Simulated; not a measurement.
# PdS4Co2, a composed functional: a self-consistent calculation at fixed positions

Program: an electronic-structure code (development build), plane waves with its own PAW datasets. The cell is a known structure type with other elements put in, at an estimated volume. It was generated, and needn't be a real material.

## Input

Lengths are in Å, energies in eV and positions fractional. Keys for the starting density, mixing and convergence are left out.

```yaml
crystal:
  lattice:
    - [0.0, 3.22397382, 0.0]
    - [3.6348955, -1.61198691, 5.07859098]
    - [2.80469051, 0.0, -5.07859098]
  atoms:
    - { symbol: Pd, position: [0.0, 0.0, 0.0] }
    - { symbol: S, position: [0.3622, 0.7244, 0.0228] }
    - { symbol: S, position: [0.6378, 0.2756, 0.9772] }
    - { symbol: S, position: [0.1045, 0.209, 0.4411] }
    - { symbol: S, position: [0.8955, 0.791, 0.5589] }
    - { symbol: Co, position: [0.2569, 0.5138, 0.3095] }
    - { symbol: Co, position: [0.7431, 0.4862, 0.6905] }
kpoints:
  mp_grid: { grid: [6, 3, 4], shift: [0.5, 0.5, 0.5] }
magnetization:
  spin_polarized: false
scf:
  occupations: { method: fermi_dirac, width: 0.0365 }
  lower_state_search: "off"
hamiltonian:
  pseudopotentials: { kind: paw }
  xc: { exchange: b88, correlation: pbe }
basis:
  ecutwfc: 420
```

## Result

- Free energy: -20881.2527 eV per cell, -2983.0361 eV per atom (its zero depends on the PAW datasets)
- Energy extrapolated to zero smearing: -20881.2395 eV per cell
- Valence electrons: 76
- k-points at the start of the run: 36
- Spin: not polarised

Electrons near each atom are the smooth valence density's integral over a sphere (radii in Å: Pd 1.40, S 1.32, Co 1.39). The spheres may overlap, only waves up to 11 Å⁻¹ are summed, and the values aren't ionic charges.

| Atom | Electrons |
|---|---|
| Pd 1 | 17.71 |
| S 2 | 5.39 |
| S 3 | 5.39 |
| S 4 | 5.39 |
| S 5 | 5.39 |
| Co 6 | 16.76 |
| Co 7 | 16.76 |

Long-wave Fourier components of the smooth valence density, as its integral over the cell times exp(-iG·r), in electrons:

| h k l | d, Å | Re | Im |
|---|---|---|---|
| 0 1 0 | 5.637 | -14.2 | 0.00 |
| 0 0 1 | 5.237 | 4.73 | 0.00 |
| 0 1 -1 | 5.079 | 22.1 | 0.00 |
| 0 1 1 | 3.209 | 20.3 | 0.00 |
| 0 2 -1 | 3.101 | 7.27 | 0.00 |
| 1 0 0 | 3.100 | 11.5 | 0.00 |
| 1 -1 0 | 3.100 | 11.5 | 0.00 |
| 0 1 -2 | 2.899 | 26.4 | 0.00 |
| 0 2 0 | 2.818 | 26.6 | 0.00 |
| 1 0 -1 | 2.818 | 29.2 | 0.00 |
| 1 -1 1 | 2.818 | 29.2 | 0.00 |
| 0 0 2 | 2.618 | -0.11 | 0.00 |
| 0 2 -2 | 2.539 | -15.7 | 0.00 |
| 1 0 1 | 2.539 | -17.1 | 0.00 |

This state isn't known to be the ground state.
